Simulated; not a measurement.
# S4K2Cr2, r2SCAN +U: a self-consistent calculation at fixed positions

Program: an electronic-structure code (development build), plane waves with its own PAW datasets. The cell matches entry 1538538 of the Crystallography Open Database, at 0.994 times its volume per atom.

## Input

Lengths are in Å, energies in eV and positions fractional. Keys for the starting density, mixing and convergence are left out.

```yaml
crystal:
  lattice:
    - [0.0, 2.08473783, 14.07882185]
    - [-1.80543011, -1.04235894, 14.07882185]
    - [1.80543011, -1.04235894, 14.07882185]
  symmetry: { detect: false, time_reversal: true }
  atoms:
    - { symbol: S, position: [0.138, 0.138, 0.138] }
    - { symbol: S, position: [0.638, 0.638, 0.638] }
    - { symbol: S, position: [0.362, 0.362, 0.362] }
    - { symbol: S, position: [0.862, 0.862, 0.862] }
    - { symbol: K, position: [0.25, 0.25, 0.25] }
    - { symbol: K, position: [0.75, 0.75, 0.75] }
    - { symbol: Cr, position: [0.0, 0.0, 0.0], spin: 3.0 }
    - { symbol: Cr, position: [0.5, 0.5, 0.5], spin: 3.0 }
kpoints:
  mp_grid: { grid: [6, 6, 6], shift: [0.0, 0.0, 0.0] }
magnetization:
  spin_polarized: true
scf:
  occupations: { method: fermi_dirac }
  lower_state_search: standard
hamiltonian:
  pseudopotentials: { kind: paw }
  xc: r2scan
  hubbard:
    projectors: all-electron-ortho-atomic
    sites: [{ species: Cr, l: d, u_eff: 2.86 }]
basis:
  ecutwfc: 500
```

## Result

- Free energy: -13480.4280 eV per cell, -1685.0535 eV per atom (its zero depends on the PAW datasets)
- Energy extrapolated to zero smearing: -13480.4280 eV per cell
- Valence electrons: 70
- k-points at the start of the run: 112
- Spin: collinear
- Total spin moment of the cell: about 0.0 μB

Electrons near each atom are the smooth valence density's integral over a sphere (radii in Å: S 1.32, K 1.40, Cr 1.40). The spheres may overlap, only waves up to 11 Å⁻¹ are summed, and the values aren't ionic charges. The spin moments are the program's own, from other spheres that don't overlap.

| Atom | Electrons | Spin moment, μB |
|---|---|---|
| S 1 | 5.50 | 0.13 |
| S 2 | 5.50 | -0.13 |
| S 3 | 5.50 | -0.13 |
| S 4 | 5.50 | 0.13 |
| K 5 | 7.89 | 0.00 |
| K 6 | 7.89 | 0.00 |
| Cr 7 | 13.36 | 2.95 |
| Cr 8 | 13.36 | -2.95 |

Long-wave Fourier components of the smooth valence density, as its integral over the cell times exp(-iG·r), in electrons:

| h k l | d, Å | Re | Im |
|---|---|---|---|
| 2 2 2 | 7.039 | 19.8 | 0.00 |
| 4 4 4 | 3.520 | 24.0 | 0.00 |
| 1 0 1 | 3.093 | 6.79 | 0.00 |
| 1 1 0 | 3.093 | 6.79 | 0.00 |
| 0 1 1 | 3.093 | 6.79 | 0.00 |
| 2 1 1 | 2.998 | 18.5 | 0.00 |
| 1 1 2 | 2.998 | 18.5 | 0.00 |
| 1 2 1 | 2.998 | 18.5 | 0.00 |
| 3 2 3 | 2.691 | 33.3 | 0.00 |
| 3 3 2 | 2.691 | 33.3 | 0.00 |
| 2 3 3 | 2.691 | 33.3 | 0.00 |
| 4 3 3 | 2.513 | 2.74 | 0.00 |
| 3 3 4 | 2.513 | 2.74 | 0.00 |
| 3 4 3 | 2.513 | 2.74 | 0.00 |

This state isn't known to be the ground state.
